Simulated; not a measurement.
# HgGePd2, PBE: a self-consistent calculation at fixed positions

Program: an electronic-structure code (development build), plane waves with its own PAW datasets. The cell is a known structure type with other elements put in, then strained and with its atoms displaced. It was generated, and needn't be a real material.

## Input

Lengths are in Å, energies in eV and positions fractional. Keys for the starting density, mixing and convergence are left out.

```yaml
crystal:
  lattice:
    - [0.00478, 3.19532, 3.197722]
    - [3.179302, 0.006748, 3.195754]
    - [3.17559, 3.18964, 0.010459]
  atoms:
    - { symbol: Hg, position: [0.524266, 0.49641, 0.467308] }
    - { symbol: Ge, position: [0.962089, 0.052844, 0.095776] }
    - { symbol: Pd, position: [0.30002, 0.176517, 0.269115] }
    - { symbol: Pd, position: [0.761727, 0.723951, 0.762732] }
kpoints:
  mp_grid: { grid: [5, 5, 5], shift: [0.0, 0.5, 0.0] }
magnetization:
  spin_polarized: false
scf:
  occupations: { method: fermi_dirac }
  lower_state_search: "off"
hamiltonian:
  pseudopotentials: { kind: paw }
  xc: pbe
basis:
  ecutwfc: 420
```

## Result

- Free energy: -32053.8211 eV per cell, -8013.4553 eV per atom (its zero depends on the PAW datasets)
- Energy extrapolated to zero smearing: -32053.7893 eV per cell
- Valence electrons: 70
- k-points at the start of the run: 63
- Spin: not polarised

Electrons near each atom are the smooth valence density's integral over a sphere (radii in Å: Hg 1.40, Ge 1.40, Pd 1.40). The spheres may overlap, only waves up to 11 Å⁻¹ are summed, and the values aren't ionic charges.

| Atom | Electrons |
|---|---|
| Hg 1 | 18.91 |
| Ge 2 | 13.17 |
| Pd 3 | 17.50 |
| Pd 4 | 17.46 |

Long-wave Fourier components of the smooth valence density, as its integral over the cell times exp(-iG·r), in electrons:

| h k l | d, Å | Re | Im |
|---|---|---|---|
| 1 1 1 | 3.686 | -6.43 | -7.92 |
| 1 0 0 | 3.679 | -7.02 | 5.32 |
| 0 1 0 | 3.676 | -0.52 | -2.57 |
| 0 0 1 | 3.670 | -5.83 | -8.90 |
| 1 1 0 | 3.192 | -1.35 | -5.55 |
| 1 0 1 | 3.189 | -0.77 | 4.18 |
| 0 1 1 | 3.175 | -4.97 | -10.2 |
| 2 1 1 | 2.260 | 33.5 | -7.27 |
| 1 2 1 | 2.254 | 29.5 | -0.27 |
| 0 1 -1 | 2.252 | 32.5 | 7.35 |
| 1 1 2 | 2.250 | 28.3 | -6.48 |
| 1 -1 0 | 2.250 | 30.4 | -5.48 |
| 1 0 -1 | 2.248 | 31.1 | 1.05 |
| 2 2 1 | 1.927 | -1.80 | -4.55 |

This state isn't known to be the ground state.
